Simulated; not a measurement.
# In2Ca4Al2, a composed functional: a self-consistent calculation at fixed positions

Program: an electronic-structure code (development build), plane waves with its own PAW datasets. The cell is a known structure type with other elements put in, then strained and with its atoms displaced. It was generated, and needn't be a real material.

## Input

Lengths are in Å, energies in eV and positions fractional. Keys for the starting density, mixing and convergence are left out.

```yaml
crystal:
  lattice:
    - [3.664341, 0.021335, 0.068503]
    - [1.771148, -10.278711, 0.183319]
    - [-0.096373, 0.073324, -5.053012]
  atoms:
    - { symbol: In, position: [0.021117, 0.92185, 0.744502] }
    - { symbol: In, position: [0.97425, 0.087632, 0.243192] }
    - { symbol: Ca, position: [0.219017, 0.561766, 0.739923] }
    - { symbol: Ca, position: [0.761145, 0.434612, 0.244487] }
    - { symbol: Al, position: [0.812711, 0.395422, 0.761624] }
    - { symbol: Al, position: [0.200822, 0.598709, 0.250964] }
    - { symbol: Ca, position: [0.386008, 0.239393, 0.750497] }
    - { symbol: Ca, position: [0.627177, 0.758231, 0.249197] }
kpoints:
  mp_grid: { grid: [5, 2, 4], shift: [0.5, 0.5, 0.0] }
magnetization:
  spin_polarized: false
scf:
  occupations: { method: fermi_dirac, width: 0.0169 }
  lower_state_search: "off"
hamiltonian:
  pseudopotentials: { kind: paw }
  xc:
    exchange: { pbe: { weight: 1.0, kappa: 0.72, mu: 0.1839 } }
    correlation: { pbe: { weight: 1.0, beta: 0.0797 } }
basis:
  ecutwfc: 420
```

## Result

- Free energy: -19397.9170 eV per cell, -2424.7396 eV per atom (its zero depends on the PAW datasets)
- Energy extrapolated to zero smearing: -19397.9144 eV per cell
- Valence electrons: 72
- k-points at the start of the run: 20
- Spin: not polarised

Electrons near each atom are the smooth valence density's integral over a sphere (radii in Å: In 1.40, Ca 1.40, Al 1.40). The spheres may overlap, only waves up to 11 Å⁻¹ are summed, and the values aren't ionic charges.

| Atom | Electrons |
|---|---|
| In 1 | 11.36 |
| In 2 | 11.37 |
| Ca 3 | 8.96 |
| Ca 4 | 8.98 |
| Al 5 | 2.56 |
| Al 6 | 2.56 |
| Ca 7 | 8.72 |
| Ca 8 | 8.69 |

Long-wave Fourier components of the smooth valence density, as its integral over the cell times exp(-iG·r), in electrons:

| h k l | d, Å | Re | Im |
|---|---|---|---|
| 0 1 0 | 10.286 | 0.83 | -0.91 |
| 0 2 0 | 5.143 | 7.19 | -0.58 |
| 0 0 1 | 5.049 | 0.05 | -0.01 |
| 0 1 -1 | 4.586 | -0.79 | -1.15 |
| 0 1 1 | 4.481 | 1.08 | -0.34 |
| 0 2 -1 | 3.657 | 6.12 | -1.09 |
| 1 0 0 | 3.613 | 10.4 | 0.71 |
| 1 1 0 | 3.598 | 10.8 | 0.30 |
| 0 2 1 | 3.551 | -6.24 | 0.99 |
| 0 3 0 | 3.429 | -6.04 | -0.17 |
| 1 -1 0 | 3.247 | 13.0 | -0.02 |
| 1 2 0 | 3.214 | 9.13 | -1.24 |
| 1 1 -1 | 2.990 | 23.0 | -0.32 |
| 1 0 -1 | 2.984 | -20.0 | 0.23 |

This state isn't known to be the ground state.
